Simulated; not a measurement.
# Sn4Ca8, r2SCAN: a self-consistent calculation at fixed positions

Program: an electronic-structure code (development build), plane waves with its own PAW datasets. The cell is a known structure type with other elements put in, at an estimated volume, with no exact symmetry. It was generated, and needn't be a real material.

## Input

Lengths are in Å, energies in eV and positions fractional. Keys for the starting density, mixing and convergence are left out.

```yaml
crystal:
  lattice:
    - [8.26608958, -0.06816404, -0.00866809]
    - [-0.04183315, 4.99649521, -0.02262312]
    - [-0.0099686, -0.04239551, 9.32769336]
  atoms:
    - { symbol: Sn, position: [0.258688, 0.269168, 0.390505] }
    - { symbol: Sn, position: [0.233343, 0.753528, 0.888044] }
    - { symbol: Sn, position: [0.763657, 0.235005, 0.118414] }
    - { symbol: Sn, position: [0.734453, 0.746401, 0.615674] }
    - { symbol: Ca, position: [0.154112, 0.231955, 0.068273] }
    - { symbol: Ca, position: [0.350452, 0.757028, 0.572793] }
    - { symbol: Ca, position: [0.648638, 0.247139, 0.427256] }
    - { symbol: Ca, position: [0.853292, 0.728018, 0.923987] }
    - { symbol: Ca, position: [0.009217, 0.269674, 0.681544] }
    - { symbol: Ca, position: [0.485368, 0.761639, 0.184153] }
    - { symbol: Ca, position: [0.51966, 0.250508, 0.819541] }
    - { symbol: Ca, position: [0.980742, 0.759318, 0.318508] }
kpoints:
  mp_grid: { grid: [2, 4, 2], shift: [0.5, 0.0, 0.0] }
magnetization:
  spin_polarized: false
scf:
  occupations: { method: cold, width: 0.2511 }
  lower_state_search: "off"
hamiltonian:
  pseudopotentials: { kind: paw }
  xc: r2scan
basis:
  ecutwfc: 500
```

## Result

- Free energy: -38736.8065 eV per cell, -3228.0672 eV per atom (its zero depends on the PAW datasets)
- Energy extrapolated to zero smearing: -38736.8065 eV per cell
- Valence electrons: 136
- k-points at the start of the run: 8
- Spin: not polarised

Electrons near each atom are the smooth valence density's integral over a sphere (radii in Å: Sn 1.40, Ca 1.40). The spheres may overlap, only waves up to 11 Å⁻¹ are summed, and the values aren't ionic charges.

| Atom | Electrons |
|---|---|
| Sn 1 | 12.37 |
| Sn 2 | 12.39 |
| Sn 3 | 12.37 |
| Sn 4 | 12.39 |
| Ca 5 | 8.45 |
| Ca 6 | 8.45 |
| Ca 7 | 8.45 |
| Ca 8 | 8.45 |
| Ca 9 | 8.32 |
| Ca 10 | 8.31 |
| Ca 11 | 8.31 |
| Ca 12 | 8.31 |

Long-wave Fourier components of the smooth valence density, as the integral over the cell of the density times exp(-iG·r), in electrons:

| h k l | d, Å | Re | Im |
|---|---|---|---|
| 0 0 1 | 9.327 | -0.34 | 0.30 |
| 1 0 0 | 8.265 | 0.40 | 0.54 |
| 1 0 -1 | 6.193 | 7.10 | -0.65 |
| 1 0 1 | 6.179 | 7.14 | -0.12 |
| 0 1 0 | 4.996 | 0.02 | 0.13 |
| 0 0 2 | 4.664 | 5.02 | 0.43 |
| 0 1 -1 | 4.421 | 16.8 | 2.47 |
| 0 1 1 | 4.387 | -12.8 | -2.07 |
| 1 -1 0 | 4.307 | -1.43 | 0.23 |
| 1 1 0 | 4.244 | -0.86 | 0.30 |
| 2 0 0 | 4.133 | -22.5 | -0.67 |
| 1 0 -2 | 4.066 | -21.1 | -3.42 |
| 1 0 2 | 4.058 | 21.2 | -1.74 |
| 1 -1 1 | 3.921 | -9.68 | -3.12 |

This state isn't known to be the ground state.
